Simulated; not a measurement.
# Tl2Li2O4H8, a composed functional: a self-consistent calculation at fixed positions

Program: an electronic-structure code (development build), plane waves with its own PAW datasets. The cell is a known structure type with other elements put in, then strained and with its atoms displaced. It was generated, and needn't be a real material.

## Input

Lengths are in Å, energies in eV and positions fractional. Keys for the starting density, mixing and convergence are left out.

```yaml
crystal:
  lattice:
    - [5.00297, -0.158271, -0.129631]
    - [2.323724, 5.688699, -0.388284]
    - [0.615636, 2.343999, 5.609878]
  atoms:
    - { symbol: Tl, position: [0.266036, 0.097923, 0.228481] }
    - { symbol: Tl, position: [0.738224, 0.887107, 0.767136] }
    - { symbol: Li, position: [0.301189, 0.386309, 0.487692] }
    - { symbol: Li, position: [0.684452, 0.640101, 0.518493] }
    - { symbol: O, position: [0.979891, 0.715001, 0.294741] }
    - { symbol: O, position: [0.04589, 0.283944, 0.695224] }
    - { symbol: O, position: [0.609583, 0.461985, 0.299752] }
    - { symbol: O, position: [0.396489, 0.51307, 0.693973] }
    - { symbol: H, position: [0.952602, 0.868476, 0.33887] }
    - { symbol: H, position: [0.030763, 0.129901, 0.669333] }
    - { symbol: H, position: [0.822126, 0.376397, 0.294294] }
    - { symbol: H, position: [0.201144, 0.622161, 0.697277] }
    - { symbol: H, position: [0.581903, 0.632226, 0.146581] }
    - { symbol: H, position: [0.417447, 0.376365, 0.840984] }
    - { symbol: H, position: [0.99005, 0.766247, 0.111686] }
    - { symbol: H, position: [0.032474, 0.222415, 0.870449] }
kpoints:
  mp_grid: { grid: [4, 4, 3], shift: [0.5, 0.5, 0.0] }
magnetization:
  spin_polarized: false
scf:
  occupations: { method: fermi_dirac }
  lower_state_search: "off"
hamiltonian:
  pseudopotentials: { kind: paw }
  xc: { exchange: b88, correlation: lda }
basis:
  ecutwfc: 420
```

## Result

- Free energy: -26018.2117 eV per cell, -1626.1382 eV per atom (its zero depends on the PAW datasets)
- Energy extrapolated to zero smearing: -26018.1604 eV per cell
- Valence electrons: 64
- k-points at the start of the run: 24
- Spin: not polarised

Electrons near each atom are the smooth valence density's integral over a sphere (radii in Å: Tl 1.40, Li 1.40, O 0.95, H 0.66). The spheres may overlap, only waves up to 11 Å⁻¹ are summed, and the values aren't ionic charges.

| Atom | Electrons |
|---|---|
| Tl 1 | 11.33 |
| Tl 2 | 11.36 |
| Li 3 | 3.89 |
| Li 4 | 3.28 |
| O 5 | 5.93 |
| O 6 | 5.96 |
| O 7 | 5.89 |
| O 8 | 6.05 |
| H 9 | 0.93 |
| H 10 | 0.91 |
| H 11 | 0.96 |
| H 12 | 1.05 |
| H 13 | 0.76 |
| H 14 | 1.02 |
| H 15 | 0.87 |
| H 16 | 0.96 |

Long-wave Fourier components of the smooth valence density, as its integral over the cell times exp(-iG·r), in electrons:

| h k l | d, Å | Re | Im |
|---|---|---|---|
| 0 0 1 | 5.749 | -8.65 | 0.05 |
| 0 1 0 | 5.439 | -1.00 | 0.28 |
| 0 1 1 | 4.838 | 6.44 | -0.22 |
| 1 0 0 | 4.683 | 0.72 | -0.78 |
| 1 1 0 | 4.384 | -8.30 | 0.48 |
| 1 1 1 | 3.912 | -10.0 | -1.82 |
| 1 0 -1 | 3.741 | 7.54 | 0.35 |
| 1 0 1 | 3.530 | -6.26 | 0.03 |
| 0 1 -1 | 3.422 | 8.47 | 0.71 |
| 1 1 -1 | 3.174 | 5.41 | 0.76 |
| 1 -1 0 | 3.060 | 18.5 | -0.46 |
| 1 -1 -1 | 2.997 | 23.6 | -3.19 |
| 0 1 2 | 2.986 | -8.24 | 0.35 |
| 1 2 1 | 2.910 | -2.61 | 1.14 |

This state isn't known to be the ground state.
